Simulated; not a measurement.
# Na6Mo2O6N2, r2SCAN +U: a self-consistent calculation at fixed positions

Program: an electronic-structure code (development build), plane waves with its own PAW datasets. The cell is strained, with displaced atoms. It was generated, and needn't be a real material.

## Input

Lengths are in Å, energies in eV and positions fractional. Keys for the starting density, mixing and convergence are left out.

```yaml
crystal:
  lattice:
    - [7.161394, 0.127469, 0.048398]
    - [0.109939, 6.109981, -0.035121]
    - [0.03766, -0.031686, 6.087877]
  atoms:
    - { symbol: Na, position: [0.236963, 0.322523, 0.992001] }
    - { symbol: Na, position: [0.251585, 0.6667, 0.511585] }
    - { symbol: Na, position: [0.749337, 0.327214, 0.979481] }
    - { symbol: Na, position: [0.758311, 0.671336, 0.478713] }
    - { symbol: Mo, position: [0.987859, 0.836818, 0.010333] }
    - { symbol: Mo, position: [0.499386, 0.16262, 0.478331] }
    - { symbol: O, position: [0.208068, 0.699528, 0.912194] }
    - { symbol: O, position: [0.290859, 0.317223, 0.401744] }
    - { symbol: O, position: [0.814008, 0.671567, 0.900591] }
    - { symbol: O, position: [0.687837, 0.301754, 0.409549] }
    - { symbol: Na, position: [0.47772, 0.838806, 0.992028] }
    - { symbol: Na, position: [0.010053, 0.175163, 0.504807] }
    - { symbol: "N", position: [0.49344, 0.172887, 0.817056] }
    - { symbol: "N", position: [0.007659, 0.828002, 0.319709] }
    - { symbol: O, position: [0.987715, 0.100208, 0.883086] }
    - { symbol: O, position: [0.5085, 0.902629, 0.400726] }
kpoints:
  mp_grid: { grid: [3, 3, 3], shift: [0.0, 0.5, 0.5] }
magnetization:
  spin_polarized: false
scf:
  occupations: { method: fermi_dirac, width: 0.0643 }
  lower_state_search: "off"
hamiltonian:
  pseudopotentials: { kind: paw }
  xc: r2scan
  hubbard:
    projectors: all-electron-ortho-atomic
    sites: [{ species: Mo, l: d, u_eff: 3.22 }]
basis:
  ecutwfc: 500
```

## Result

- Free energy: -23048.8423 eV per cell, -1440.5526 eV per atom (its zero depends on the PAW datasets)
- Energy extrapolated to zero smearing: -23048.8423 eV per cell
- Valence electrons: 128
- k-points at the start of the run: 14
- Spin: not polarised

Electrons near each atom are the smooth valence density's integral over a sphere (radii in Å: Na 1.40, Mo 1.40, O 0.95, N 1.02). The spheres may overlap, only waves up to 11 Å⁻¹ are summed, and the values aren't ionic charges.

| Atom | Electrons |
|---|---|
| Na 1 | 8.37 |
| Na 2 | 8.37 |
| Na 3 | 8.44 |
| Na 4 | 8.37 |
| Mo 5 | 13.94 |
| Mo 6 | 14.63 |
| O 7 | 5.73 |
| O 8 | 5.77 |
| O 9 | 5.78 |
| O 10 | 5.89 |
| Na 11 | 8.37 |
| Na 12 | 8.34 |
| N 13 | 4.69 |
| N 14 | 4.83 |
| O 15 | 5.78 |
| O 16 | 5.93 |

Eigenvalues of the Hubbard occupation matrices (for one spin):

- Mo 5 4d: 0.36 0.37 0.44 0.45 0.46
- Mo 6 4d: 0.39 0.39 0.42 0.43 0.46

Long-wave Fourier components of the smooth valence density, as its integral over the cell times exp(-iG·r), in electrons:

| h k l | d, Å | Re | Im |
|---|---|---|---|
| 1 0 0 | 7.157 | 1.09 | -1.08 |
| 0 1 0 | 6.107 | 10.0 | -0.95 |
| 0 0 1 | 6.087 | -0.27 | -0.09 |
| 1 1 0 | 4.730 | -1.00 | 12.4 |
| 1 0 1 | 4.668 | 16.5 | 2.93 |
| 1 0 -1 | 4.607 | 15.6 | -2.94 |
| 1 -1 0 | 4.566 | -1.48 | -12.4 |
| 0 1 -1 | 4.336 | -0.58 | 12.8 |
| 0 1 1 | 4.287 | 1.41 | 10.9 |
| 1 1 -1 | 3.735 | 3.54 | -4.07 |
| 1 1 1 | 3.735 | 8.97 | 1.11 |
| 1 -1 1 | 3.682 | 1.45 | -2.47 |
| 1 -1 -1 | 3.623 | 5.21 | 0.70 |
| 2 0 0 | 3.579 | 4.98 | 2.35 |

This state isn't known to be the ground state.
